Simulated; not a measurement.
# F6CrHg, r2SCAN +U with spin-orbit coupling: a self-consistent calculation at fixed positions

Program: an electronic-structure code (development build), plane waves with its own PAW datasets. The cell is strained, with displaced atoms. It was generated, and needn't be a real material.

## Input

Lengths are in Å, energies in eV and positions fractional. Keys for the starting density, mixing and convergence are left out.

```yaml
crystal:
  lattice:
    - [5.258871, -0.009683, -0.011974]
    - [-2.637821, 4.565886, 0.00441]
    - [-0.005513, -3.042382, 4.883395]
  atoms:
    - { symbol: F, position: [0.211286, 0.838896, 0.745153] }
    - { symbol: F, position: [0.897761, 0.176615, 0.774199] }
    - { symbol: F, position: [0.630615, 0.569743, 0.79142] }
    - { symbol: F, position: [0.763354, 0.148115, 0.241852] }
    - { symbol: F, position: [0.064156, 0.863257, 0.218278] }
    - { symbol: F, position: [0.384741, 0.505574, 0.224102] }
    - { symbol: Cr, position: [0.035855, 0.983847, 0.001746], spin: 3, spin_axis: [-0.00096, -0.52878, 0.84876] }
    - { symbol: Hg, position: [0.500983, 0.961254, 0.459306] }
kpoints:
  mp_grid: { grid: [4, 5, 4], shift: [0.5, 0.0, 0.5] }
magnetization:
  noncollinear: true
  spin_orbit: true
scf:
  occupations: { method: fermi_dirac }
hamiltonian:
  pseudopotentials: { kind: paw_fr }
  xc: r2scan
  hubbard:
    projectors: all-electron-ortho-atomic
    sites: [{ species: Cr, l: d, u_eff: 4.42 }]
basis:
  ecutwfc: 500
```

## Result

- Free energy: -22038.1944 eV per cell, -2754.7743 eV per atom (its zero depends on the PAW datasets)
- Energy extrapolated to zero smearing: -22038.1331 eV per cell
- Valence electrons: 76
- k-points at the start of the run: 80
- Spin: spinor wavefunctions
- Total spin moment of the cell: about (0.0, -1.1, 1.7) μB

Electrons near each atom are the smooth valence density's integral over a sphere (radii in Å: F 0.96, Cr 1.40, Hg 1.40). The spheres may overlap, only waves up to 11 Å⁻¹ are summed, and the values aren't ionic charges. The spin moments are the program's own, under a smooth weight round each atom that overlaps its neighbours', so an atom can show some of a neighbour's spin and they needn't add up to the total.

| Atom | Electrons | Spin moment (x, y, z), μB |
|---|---|---|
| F 1 | 6.74 | 0.00, -0.09, 0.14 |
| F 2 | 6.65 | 0.00, 0.06, -0.10 |
| F 3 | 6.67 | 0.00, -0.02, 0.03 |
| F 4 | 6.68 | 0.00, 0.06, -0.10 |
| F 5 | 6.81 | 0.00, -0.16, 0.26 |
| F 6 | 6.80 | 0.00, 0.01, -0.01 |
| Cr 7 | 14.25 | 0.00, -1.34, 2.15 |
| Hg 8 | 18.62 | 0.00, 0.13, -0.21 |

Eigenvalues of the Hubbard occupation matrices (spin and orbital together):

- Cr 7 3d: 0.07 0.08 0.09 0.17 0.19 0.23 0.25 0.92 0.95 0.96

Long-wave Fourier components of the smooth valence density, as its integral over the cell times exp(-iG·r), in electrons:

| h k l | d, Å | Re | Im |
|---|---|---|---|
| 0 0 1 | 4.882 | 0.82 | -4.14 |
| 1 -1 0 | 4.361 | -2.58 | 2.16 |
| 0 1 -1 | 4.356 | -3.28 | 2.82 |
| 1 0 0 | 4.339 | -0.94 | -0.35 |
| 1 0 -1 | 3.872 | 26.4 | -5.68 |
| 0 1 0 | 3.870 | 26.3 | 6.81 |
| 1 -1 1 | 3.867 | 29.6 | -4.62 |
| 1 -1 -1 | 2.861 | 18.1 | -7.09 |
| 0 1 -2 | 2.856 | 16.2 | -1.80 |
| 1 0 1 | 2.846 | 18.1 | 2.50 |
| 1 -2 1 | 2.636 | 4.11 | -11.2 |
| 2 -1 0 | 2.629 | 3.35 | -10.1 |
| 1 1 -1 | 2.628 | 5.61 | 0.30 |
| 1 0 -2 | 2.468 | -0.08 | 3.62 |

This state isn't known to be the ground state.
